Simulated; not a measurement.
# Re2Pd4, PBE: a self-consistent calculation at fixed positions

Program: an electronic-structure code (development build), plane waves with its own PAW datasets. The cell is a known structure type with other elements put in, at an estimated volume. It was generated, and needn't be a real material.

## Input

Lengths are in Å, energies in eV and positions fractional. Keys for the starting density, mixing and convergence are left out.

```yaml
crystal:
  lattice:
    - [0.0, 4.58161239, 0.0]
    - [4.02291439, -2.29080619, 0.0]
    - [0.0, 0.0, -4.54235558]
  atoms:
    - { symbol: Re, position: [0.22, 0.0, 0.75], spin: 2, spin_axis: [0.81884, -0.08965, -0.56697] }
    - { symbol: Re, position: [0.78, 0.0, 0.25], spin: 2, spin_axis: [0.54591, -0.45708, 0.70219] }
    - { symbol: Pd, position: [0.887, 0.334, 0.75], spin: 1, spin_axis: [0.52153, -0.15001, -0.83994] }
    - { symbol: Pd, position: [0.113, 0.666, 0.25], spin: 1, spin_axis: [0.60913, 0.64207, 0.46552] }
    - { symbol: Pd, position: [0.447, 0.334, 0.25], spin: 1, spin_axis: [-0.75262, -0.50478, -0.42279] }
    - { symbol: Pd, position: [0.553, 0.666, 0.75], spin: 1, spin_axis: [0.25111, 0.9668, -0.04729] }
kpoints:
  mp_grid: { grid: [5, 5, 4], shift: [0.0, 0.5, 0.5] }
magnetization:
  noncollinear: true
  spin_orbit: false
scf:
  occupations: { method: fermi_dirac }
hamiltonian:
  pseudopotentials: { kind: paw }
  xc: pbe
basis:
  ecutwfc: 420
```

## Result

- Free energy: -49625.7779 eV per cell, -8270.9630 eV per atom (its zero depends on the PAW datasets)
- Energy extrapolated to zero smearing: -49625.7055 eV per cell
- Valence electrons: 102
- k-points at the start of the run: 50
- Spin: spinor wavefunctions, with every site's spin moment under 0.01 μB

Electrons near each atom are the smooth valence density's integral over a sphere (radii in Å: Re 1.40, Pd 1.40). The spheres may overlap, only waves up to 11 Å⁻¹ are summed, and the values aren't ionic charges.

| Atom | Electrons |
|---|---|
| Re 1 | 13.69 |
| Re 2 | 13.69 |
| Pd 3 | 17.75 |
| Pd 4 | 17.75 |
| Pd 5 | 17.75 |
| Pd 6 | 17.75 |

Long-wave Fourier components of the smooth valence density, as its integral over the cell times exp(-iG·r), in electrons:

| h k l | d, Å | Re | Im |
|---|---|---|---|
| 0 1 0 | 4.023 | -7.05 | 0.00 |
| 1 0 0 | 3.981 | -1.25 | 0.00 |
| 1 -1 0 | 3.981 | -1.25 | 0.00 |
| 1 0 1 | 2.994 | -6.70 | 0.00 |
| 1 0 -1 | 2.994 | 6.70 | 0.00 |
| 1 -1 1 | 2.994 | -6.70 | 0.00 |
| 1 -1 -1 | 2.994 | 6.70 | 0.00 |
| 1 1 0 | 2.315 | 8.93 | 0.00 |
| 1 -2 0 | 2.315 | 8.93 | 0.00 |
| 2 -1 0 | 2.291 | -43.5 | 0.00 |
| 0 0 2 | 2.271 | -46.2 | 0.00 |
| 1 1 1 | 2.062 | 39.7 | 0.00 |
| 1 1 -1 | 2.062 | -39.7 | 0.00 |
| 1 -2 1 | 2.062 | 39.7 | 0.00 |

This state isn't known to be the ground state.
